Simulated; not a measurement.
# Sn2Sc2Pd4, PBE: a self-consistent calculation at fixed positions

Program: an electronic-structure code (development build), plane waves with its own PAW datasets. The cell is disordered. It was generated, and needn't be a real material.

## Input

Lengths are in Å, energies in eV and positions fractional. Keys for the starting density, mixing and convergence are left out.

```yaml
crystal:
  lattice:
    - [5.344596, -0.928308, -1.109323]
    - [-0.365615, 5.860951, -1.28284]
    - [-0.539266, 0.517723, 4.562286]
  atoms:
    - { symbol: Sn, position: [0.195766, 0.663914, 0.977877] }
    - { symbol: Sn, position: [0.96308, 0.268739, 0.659436] }
    - { symbol: Sc, position: [0.160782, 0.089588, 0.186727] }
    - { symbol: Sc, position: [0.391894, 0.540849, 0.539167] }
    - { symbol: Pd, position: [0.440444, 0.14098, 0.802713] }
    - { symbol: Pd, position: [0.851926, 0.836523, 0.628731] }
    - { symbol: Pd, position: [0.835971, 0.450822, 0.139472] }
    - { symbol: Pd, position: [0.667548, 0.844924, 0.061039] }
kpoints:
  mp_grid: { grid: [4, 3, 4], shift: [0.0, 0.5, 0.0] }
magnetization:
  spin_polarized: false
scf:
  occupations: { method: fermi_dirac }
  lower_state_search: "off"
hamiltonian:
  pseudopotentials: { kind: paw }
  xc: pbe
basis:
  ecutwfc: 420
```

## Result

- Free energy: -44211.9672 eV per cell, -5526.4959 eV per atom (its zero depends on the PAW datasets)
- Energy extrapolated to zero smearing: -44211.8925 eV per cell
- Valence electrons: 122
- k-points at the start of the run: 26
- Spin: not polarised

Electrons near each atom are the smooth valence density's integral over a sphere (radii in Å: Sn 1.40, Sc 1.40, Pd 1.40). The spheres may overlap, only waves up to 11 Å⁻¹ are summed, and the values aren't ionic charges.

| Atom | Electrons |
|---|---|
| Sn 1 | 12.85 |
| Sn 2 | 12.64 |
| Sc 3 | 9.82 |
| Sc 4 | 9.78 |
| Pd 5 | 17.44 |
| Pd 6 | 17.62 |
| Pd 7 | 17.49 |
| Pd 8 | 17.63 |

Long-wave Fourier components of the smooth valence density, as the integral over the cell of the density times exp(-iG·r), in electrons:

| h k l | d, Å | Re | Im |
|---|---|---|---|
| 0 1 0 | 5.832 | 3.47 | 5.48 |
| 1 0 0 | 5.096 | 7.81 | 12.2 |
| 1 -1 0 | 4.350 | 3.77 | 3.27 |
| 0 0 1 | 4.306 | 17.4 | 12.4 |
| 1 0 -1 | 4.074 | -11.4 | 7.00 |
| 0 1 -1 | 3.775 | -3.46 | -4.65 |
| 1 1 0 | 3.471 | -18.6 | 0.52 |
| 1 -1 -1 | 3.376 | -18.1 | -9.53 |
| 1 1 -1 | 3.305 | 9.11 | -3.07 |
| 0 1 1 | 3.219 | 6.49 | 15.8 |
| 0 2 0 | 2.916 | -5.95 | 2.33 |
| 1 0 1 | 2.832 | -0.98 | -3.64 |
| 1 -1 1 | 2.819 | -17.8 | -4.09 |
| 1 -2 0 | 2.817 | 34.0 | -16.0 |

This state isn't known to be the ground state.
